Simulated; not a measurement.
# MgCl2O2H4, PBE: a self-consistent calculation at fixed positions

Program: an electronic-structure code (development build), plane waves with its own PAW datasets. The cell is strained, with displaced atoms. It was generated, and needn't be a real material.

## Input

Lengths are in Å, energies in eV and positions fractional. Keys for the starting density, mixing and convergence are left out.

```yaml
crystal:
  lattice:
    - [4.029362, 4.239769, 0.018107]
    - [3.752167, -4.000214, -0.116086]
    - [0.646262, -0.038145, -3.613717]
  atoms:
    - { symbol: Mg, position: [0.002438, 0.0024, 0.995042] }
    - { symbol: Cl, position: [0.240578, 0.246812, 0.429974] }
    - { symbol: Cl, position: [0.756248, 0.75495, 0.564745] }
    - { symbol: O, position: [0.237311, 0.767072, 0.999221] }
    - { symbol: O, position: [0.768902, 0.23621, 0.99792] }
    - { symbol: H, position: [0.388179, 0.774516, 0.851284] }
    - { symbol: H, position: [0.227699, 0.607027, 0.145075] }
    - { symbol: H, position: [0.609889, 0.232581, 0.147342] }
    - { symbol: H, position: [0.767701, 0.387002, 0.854919] }
kpoints:
  mp_grid: { grid: [3, 4, 5], shift: [0.5, 0.5, 0.5] }
magnetization:
  spin_polarized: false
scf:
  occupations: { method: fermi_dirac, width: 0.0555 }
  lower_state_search: "off"
hamiltonian:
  pseudopotentials: { kind: paw }
  xc: pbe
basis:
  ecutwfc: 420
```

## Result

- Free energy: -5287.8961 eV per cell, -587.5440 eV per atom (its zero depends on the PAW datasets)
- Energy extrapolated to zero smearing: -5287.8961 eV per cell
- Valence electrons: 40
- k-points at the start of the run: 30
- Spin: not polarised

Electrons near each atom are the smooth valence density's integral over a sphere (radii in Å: Mg 1.40, Cl 1.28, O 0.95, H 0.66). The spheres may overlap, only waves up to 11 Å⁻¹ are summed, and the values aren't ionic charges.

| Atom | Electrons |
|---|---|
| Mg 1 | 9.40 |
| Cl 2 | 6.26 |
| Cl 3 | 6.25 |
| O 4 | 6.06 |
| O 5 | 6.06 |
| H 6 | 1.01 |
| H 7 | 1.09 |
| H 8 | 0.90 |
| H 9 | 1.21 |

Long-wave Fourier components of the smooth valence density, as its integral over the cell times exp(-iG·r), in electrons:

| h k l | d, Å | Re | Im |
|---|---|---|---|
| 1 0 0 | 5.797 | 9.42 | -0.14 |
| 0 1 0 | 5.409 | 8.99 | -0.15 |
| 1 -1 0 | 4.112 | 5.58 | 0.23 |
| 1 1 0 | 3.814 | 9.91 | -0.58 |
| 0 0 1 | 3.604 | 10.8 | 0.20 |
| 0 1 1 | 3.242 | 4.12 | 0.09 |
| 1 0 1 | 3.241 | 3.91 | 0.00 |
| 1 1 1 | 2.910 | 23.5 | -0.04 |
| 1 0 -1 | 2.907 | 10.3 | -0.36 |
| 2 0 0 | 2.898 | -9.30 | -0.03 |
| 0 1 -1 | 2.804 | 10.0 | -0.42 |
| 1 -1 -1 | 2.756 | -8.16 | -0.05 |
| 0 2 0 | 2.705 | -8.25 | 0.08 |
| 1 -1 1 | 2.667 | -7.55 | 0.01 |

This state isn't known to be the ground state.
